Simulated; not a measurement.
# BSi2Ni6, r2SCAN: a self-consistent calculation at fixed positions

Program: an electronic-structure code (development build), plane waves with its own PAW datasets. The cell is disordered. It was generated, and needn't be a real material.

## Input

Lengths are in Å, energies in eV and positions fractional. Keys for the starting density, mixing and convergence are left out.

```yaml
crystal:
  lattice:
    - [4.55191, 0.031183, -0.119914]
    - [0.283021, 4.961645, -0.320637]
    - [-0.765902, 0.765712, 4.302438]
  atoms:
    - { symbol: B, position: [0.912163, 0.549301, 0.301296] }
    - { symbol: Si, position: [0.394262, 0.979301, 0.353333] }
    - { symbol: Si, position: [0.709298, 0.125475, 0.707242] }
    - { symbol: Ni, position: [0.068443, 0.312705, 0.000542] }
    - { symbol: Ni, position: [0.050534, 0.772152, 0.850787] }
    - { symbol: Ni, position: [0.565049, 0.555712, 0.542625] }
    - { symbol: Ni, position: [0.564856, 0.778728, 0.978201] }
    - { symbol: Ni, position: [0.580014, 0.319019, 0.10098] }
    - { symbol: Ni, position: [0.909458, 0.958352, 0.338641] }
kpoints:
  mp_grid: { grid: [4, 4, 4], shift: [0.5, 0.0, 0.5] }
magnetization:
  spin_polarized: false
scf:
  occupations: { method: fermi_dirac }
  lower_state_search: "off"
hamiltonian:
  pseudopotentials: { kind: paw }
  xc: r2scan
basis:
  ecutwfc: 500
```

## Result

- Free energy: -36504.9664 eV per cell, -4056.1074 eV per atom (its zero depends on the PAW datasets)
- Energy extrapolated to zero smearing: -36504.8841 eV per cell
- Valence electrons: 119
- k-points at the start of the run: 32
- Spin: not polarised

Electrons near each atom are the smooth valence density's integral over a sphere (radii in Å: B 1.15, Si 1.40, Ni 1.38). The spheres may overlap, only waves up to 11 Å⁻¹ are summed, and the values aren't ionic charges.

| Atom | Electrons |
|---|---|
| B 1 | 2.79 |
| Si 2 | 4.23 |
| Si 3 | 4.52 |
| Ni 4 | 18.13 |
| Ni 5 | 17.98 |
| Ni 6 | 18.12 |
| Ni 7 | 18.45 |
| Ni 8 | 18.48 |
| Ni 9 | 18.53 |

Long-wave Fourier components of the smooth valence density, as its integral over the cell times exp(-iG·r), in electrons:

| h k l | d, Å | Re | Im |
|---|---|---|---|
| 0 1 0 | 4.936 | -5.21 | 11.2 |
| 1 0 0 | 4.447 | -0.76 | 19.0 |
| 0 0 1 | 4.321 | 27.0 | -5.26 |
| 1 0 -1 | 3.475 | -6.03 | -9.34 |
| 1 1 0 | 3.457 | 17.8 | 0.29 |
| 0 1 1 | 3.454 | -19.6 | -16.7 |
| 1 -1 0 | 3.170 | 24.5 | 2.17 |
| 0 1 -1 | 3.080 | 15.8 | 0.49 |
| 1 -1 -1 | 2.875 | -20.3 | 14.5 |
| 1 0 1 | 2.823 | 14.4 | -4.54 |
| 1 1 -1 | 2.809 | -23.9 | 2.88 |
| 1 1 1 | 2.602 | -11.8 | -8.23 |
| 0 2 0 | 2.468 | -18.6 | 23.0 |
| 1 -1 1 | 2.324 | -12.5 | -0.95 |

This state isn't known to be the ground state.
